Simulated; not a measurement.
# AgI, r2SCAN: a self-consistent calculation at fixed positions

Program: an electronic-structure code (development build), plane waves with its own PAW datasets. The cell is a known structure type with other elements put in, at an estimated volume. It was generated, and needn't be a real material.

## Input

Lengths are in Å, energies in eV and positions fractional. Keys for the starting density, mixing and convergence are left out.

```yaml
crystal:
  lattice:
    - [0.0, 3.079919, 3.079919]
    - [3.079919, 0.0, 3.079919]
    - [3.079919, 3.079919, 0.0]
  atoms:
    - { symbol: Ag, position: [0.5, 0.5, 0.5] }
    - { symbol: I, position: [0.0, 0.0, 0.0] }
kpoints:
  mp_grid: { grid: [5, 5, 5], shift: [0.0, 0.0, 0.0] }
magnetization:
  spin_polarized: false
scf:
  occupations: { method: fermi_dirac }
  lower_state_search: "off"
hamiltonian:
  pseudopotentials: { kind: paw }
  xc: r2scan
basis:
  ecutwfc: 500
```

## Result

- Free energy: -15132.5014 eV per cell, -7566.2507 eV per atom (its zero depends on the PAW datasets)
- Energy extrapolated to zero smearing: -15132.5014 eV per cell
- Valence electrons: 36
- k-points at the start of the run: 10
- Spin: not polarised

Electrons near each atom are the smooth valence density's integral over a sphere (radii in Å: Ag 1.40, I 1.40). The spheres may overlap, only waves up to 11 Å⁻¹ are summed, and the values aren't ionic charges.

| Atom | Electrons |
|---|---|
| Ag 1 | 17.85 |
| I 2 | 15.09 |

Long-wave Fourier components of the smooth valence density, as its integral over the cell times exp(-iG·r), in electrons:

| h k l | d, Å | Re | Im |
|---|---|---|---|
| 0 0 1 | 3.556 | -2.53 | 0.00 |
| 0 1 0 | 3.556 | -2.53 | 0.00 |
| 1 0 0 | 3.556 | -2.53 | 0.00 |
| 1 1 1 | 3.556 | -2.53 | 0.00 |
| 0 1 1 | 3.080 | 23.2 | 0.00 |
| 1 0 1 | 3.080 | 23.2 | 0.00 |
| 1 1 0 | 3.080 | 23.2 | 0.00 |
| 0 1 -1 | 2.178 | 16.6 | 0.00 |
| 1 0 -1 | 2.178 | 16.6 | 0.00 |
| 1 1 2 | 2.178 | 16.6 | 0.00 |
| 1 -1 0 | 2.178 | 16.6 | 0.00 |
| 1 2 1 | 2.178 | 16.6 | 0.00 |
| 2 1 1 | 2.178 | 16.6 | 0.00 |
| 0 1 2 | 1.857 | -1.79 | 0.00 |

This state isn't known to be the ground state.
